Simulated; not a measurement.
# PrAg5, r2SCAN +U with spin-orbit coupling: a self-consistent calculation at fixed positions

Program: an electronic-structure code (development build), plane waves with its own PAW datasets. The cell is a known structure type with other elements put in, at an estimated volume. It was generated, and needn't be a real material.

## Input

Lengths are in Å, energies in eV and positions fractional. Keys for the starting density, mixing and convergence are left out.

```yaml
crystal:
  lattice:
    - [5.86298, 0.0, 0.0]
    - [-2.93149, 5.077493, 0.0]
    - [0.0, 0.0, 4.66932]
  atoms:
    - { symbol: Pr, position: [0.0, 0.0, 0.0] }
    - { symbol: Ag, position: [0.3333, 0.6667, 0.0] }
    - { symbol: Ag, position: [0.6666, 0.3333, 0.0] }
    - { symbol: Ag, position: [0.5, 0.0, 0.5] }
    - { symbol: Ag, position: [0.5, 0.5, 0.5] }
    - { symbol: Ag, position: [0.0, 0.5, 0.5] }
kpoints:
  mp_grid: { grid: [4, 4, 4], shift: [0.0, 0.0, 0.0] }
magnetization:
  noncollinear: true
  spin_orbit: true
scf:
  occupations: { method: fermi_dirac }
hamiltonian:
  pseudopotentials: { kind: paw_fr }
  xc: r2scan
  hubbard:
    projectors: all-electron-ortho-atomic
    sites: [{ species: Pr, l: f, u_eff: 7.8 }]
basis:
  ecutwfc: 500
```

## Result

- Free energy: -44912.9012 eV per cell, -7485.4835 eV per atom (its zero depends on the PAW datasets)
- Energy extrapolated to zero smearing: -44912.8367 eV per cell
- Valence electrons: 108
- k-points at the start of the run: 21
- Spin: spinor wavefunctions, with every site's spin moment under 0.01 μB

Electrons near each atom are the smooth valence density's integral over a sphere (radii in Å: Pr 1.40, Ag 1.40). The spheres may overlap, only waves up to 11 Å⁻¹ are summed, and the values aren't ionic charges.

| Atom | Electrons |
|---|---|
| Pr 1 | 10.15 |
| Ag 2 | 18.07 |
| Ag 3 | 18.07 |
| Ag 4 | 18.05 |
| Ag 5 | 18.04 |
| Ag 6 | 18.04 |

Eigenvalues of the Hubbard occupation matrices (spin and orbital together):

- Pr 1 4f: 0.00 0.00 0.00 0.00 0.00 0.00 0.00 0.00 0.00 0.00 0.00 0.00 1.00 1.00

Long-wave Fourier components of the smooth valence density, as its integral over the cell times exp(-iG·r), in electrons:

| h k l | d, Å | Re | Im |
|---|---|---|---|
| 0 1 0 | 5.077 | -23.5 | 0.00 |
| 1 0 0 | 5.077 | -23.5 | -0.01 |
| 1 -1 0 | 5.077 | -23.5 | -0.01 |
| 0 0 1 | 4.669 | -7.24 | 0.00 |
| 0 1 1 | 3.437 | 6.50 | 0.00 |
| 0 1 -1 | 3.437 | 6.50 | 0.00 |
| 1 0 1 | 3.437 | 6.49 | 0.00 |
| 1 0 -1 | 3.437 | 6.49 | 0.00 |
| 1 -1 1 | 3.437 | 6.49 | 0.00 |
| 1 -1 -1 | 3.437 | 6.49 | 0.00 |
| 1 1 0 | 2.932 | 17.7 | 0.01 |
| 1 -2 0 | 2.932 | 17.7 | 0.01 |
| 2 -1 0 | 2.932 | 17.7 | 0.02 |
| 0 2 0 | 2.539 | 26.2 | 0.00 |

This state isn't known to be the ground state. An open f shell has many self-consistent states, and a run often ends in a higher one.
